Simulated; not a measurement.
# S8Na4As4, r2SCAN: a self-consistent calculation at fixed positions

Program: an electronic-structure code (development build), plane waves with its own PAW datasets. The cell is strained, with displaced atoms. It was generated, and needn't be a real material.

## Input

Lengths are in Å, energies in eV and positions fractional. Keys for the starting density, mixing and convergence are left out.

```yaml
crystal:
  lattice:
    - [4.098042, 0.051801, 4.025812]
    - [0.088331, 10.986099, 0.052799]
    - [-3.818251, -0.00979, 4.162937]
  atoms:
    - { symbol: S, position: [0.586419, 0.125747, 0.222727] }
    - { symbol: S, position: [0.412548, 0.623712, 0.284888] }
    - { symbol: S, position: [0.390122, 0.879795, 0.785908] }
    - { symbol: S, position: [0.610469, 0.370897, 0.716887] }
    - { symbol: Na, position: [0.520669, 0.129022, 0.723274] }
    - { symbol: Na, position: [0.495952, 0.62006, 0.759678] }
    - { symbol: Na, position: [0.499499, 0.87679, 0.266568] }
    - { symbol: Na, position: [0.500817, 0.37159, 0.237064] }
    - { symbol: S, position: [0.031477, 0.155869, 0.649162] }
    - { symbol: S, position: [0.988141, 0.657091, 0.875385] }
    - { symbol: S, position: [0.987437, 0.831447, 0.370134] }
    - { symbol: S, position: [0.026116, 0.332257, 0.135827] }
    - { symbol: As, position: [0.951653, 0.137849, 0.221263] }
    - { symbol: As, position: [0.051726, 0.63718, 0.268521] }
    - { symbol: As, position: [0.027813, 0.858083, 0.771909] }
    - { symbol: As, position: [0.964657, 0.356022, 0.720736] }
kpoints:
  mp_grid: { grid: [3, 2, 3], shift: [0.0, 0.0, 0.0] }
magnetization:
  spin_polarized: false
scf:
  occupations: { method: fermi_dirac, width: 0.0325 }
  lower_state_search: "off"
hamiltonian:
  pseudopotentials: { kind: paw }
  xc: r2scan
basis:
  ecutwfc: 500
```

## Result

- Free energy: -32669.9880 eV per cell, -2041.8743 eV per atom (its zero depends on the PAW datasets)
- Energy extrapolated to zero smearing: -32669.9880 eV per cell
- Valence electrons: 144
- k-points at the start of the run: 10
- Spin: not polarised

Electrons near each atom are the smooth valence density's integral over a sphere (radii in Å: S 1.32, Na 1.40, As 1.40). The spheres may overlap, only waves up to 11 Å⁻¹ are summed, and the values aren't ionic charges.

| Atom | Electrons |
|---|---|
| S 1 | 5.49 |
| S 2 | 5.52 |
| S 3 | 5.48 |
| S 4 | 5.57 |
| Na 5 | 8.30 |
| Na 6 | 8.27 |
| Na 7 | 8.27 |
| Na 8 | 8.29 |
| S 9 | 5.36 |
| S 10 | 5.41 |
| S 11 | 5.44 |
| S 12 | 5.40 |
| As 13 | 14.20 |
| As 14 | 14.38 |
| As 15 | 14.25 |
| As 16 | 14.32 |

Long-wave Fourier components of the smooth valence density, as the integral over the cell of the density times exp(-iG·r), in electrons:

| h k l | d, Å | Re | Im |
|---|---|---|---|
| 0 1 0 | 10.985 | 0.14 | -0.94 |
| 1 0 0 | 5.741 | 21.6 | 0.16 |
| 0 0 1 | 5.646 | -0.53 | -0.02 |
| 0 2 0 | 5.492 | -18.2 | -0.98 |
| 1 1 0 | 5.126 | 16.6 | 2.46 |
| 1 -1 0 | 5.050 | -16.0 | 1.21 |
| 0 1 -1 | 5.030 | -1.32 | 0.02 |
| 0 1 1 | 5.013 | -0.23 | 0.62 |
| 1 0 1 | 4.096 | 0.22 | 1.42 |
| 1 2 0 | 4.005 | -15.3 | 0.25 |
| 1 0 -1 | 3.958 | 2.95 | -1.57 |
| 0 2 -1 | 3.945 | 20.4 | -0.21 |
| 1 -2 0 | 3.933 | -14.7 | -0.69 |
| 0 2 1 | 3.928 | -20.3 | -1.43 |

This state isn't known to be the ground state.
